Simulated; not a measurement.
# Cs2YCl6Sn, r2SCAN: a self-consistent calculation at fixed positions

Program: an electronic-structure code (development build), plane waves with its own PAW datasets. The cell is a known structure type with other elements put in, at an estimated volume. It was generated, and needn't be a real material.

## Input

Lengths are in Å, energies in eV and positions fractional. Keys for the starting density, mixing and convergence are left out.

```yaml
crystal:
  lattice:
    - [0.0, 5.391826, 5.391826]
    - [5.391826, 0.0, 5.391826]
    - [5.391826, 5.391826, 0.0]
  atoms:
    - { symbol: Cs, position: [0.25, 0.25, 0.25] }
    - { symbol: Cs, position: [0.75, 0.75, 0.75] }
    - { symbol: "Y", position: [0.0, 0.0, 0.0] }
    - { symbol: Cl, position: [0.7561, 0.2439, 0.2439] }
    - { symbol: Cl, position: [0.2439, 0.7561, 0.2439] }
    - { symbol: Cl, position: [0.2439, 0.7561, 0.7561] }
    - { symbol: Cl, position: [0.7561, 0.2439, 0.7561] }
    - { symbol: Cl, position: [0.2439, 0.2439, 0.7561] }
    - { symbol: Cl, position: [0.7561, 0.7561, 0.2439] }
    - { symbol: Sn, position: [0.5, 0.5, 0.5] }
kpoints:
  mp_grid: { grid: [3, 3, 3], shift: [0.0, 0.0, 0.0] }
magnetization:
  spin_polarized: false
scf:
  occupations: { method: fermi_dirac }
  lower_state_search: "off"
hamiltonian:
  pseudopotentials: { kind: paw }
  xc: r2scan
basis:
  ecutwfc: 500
```

## Result

- Free energy: -27790.6521 eV per cell, -2779.0652 eV per atom (its zero depends on the PAW datasets)
- Energy extrapolated to zero smearing: -27790.5678 eV per cell
- Valence electrons: 85
- k-points at the start of the run: 4
- Spin: not polarised

Electrons near each atom are the smooth valence density's integral over a sphere (radii in Å: Cs 1.40, Y 1.40, Cl 1.28, Sn 1.40). The spheres may overlap, only waves up to 11 Å⁻¹ are summed, and the values aren't ionic charges.

| Atom | Electrons |
|---|---|
| Cs 1 | 6.67 |
| Cs 2 | 6.67 |
| Y 3 | 8.91 |
| Cl 4 | 6.27 |
| Cl 5 | 6.27 |
| Cl 6 | 6.27 |
| Cl 7 | 6.27 |
| Cl 8 | 6.27 |
| Cl 9 | 6.27 |
| Sn 10 | 12.07 |

Long-wave Fourier components of the smooth valence density, as its integral over the cell times exp(-iG·r), in electrons:

| h k l | d, Å | Re | Im |
|---|---|---|---|
| 0 0 1 | 6.226 | -1.74 | 0.00 |
| 0 1 0 | 6.226 | -1.74 | 0.00 |
| 1 0 0 | 6.226 | -1.74 | 0.00 |
| 1 1 1 | 6.226 | -1.74 | 0.00 |
| 0 1 1 | 5.392 | 18.9 | 0.00 |
| 1 0 1 | 5.392 | 18.9 | 0.00 |
| 1 1 0 | 5.392 | 18.9 | 0.00 |
| 0 1 -1 | 3.813 | 15.7 | 0.00 |
| 1 0 -1 | 3.813 | 15.7 | 0.00 |
| 1 1 2 | 3.813 | 15.7 | 0.00 |
| 1 2 1 | 3.813 | 15.7 | 0.00 |
| 1 -1 0 | 3.813 | 15.7 | 0.00 |
| 2 1 1 | 3.813 | 15.7 | 0.00 |
| 0 1 2 | 3.251 | -3.27 | 0.00 |

This state isn't known to be the ground state.
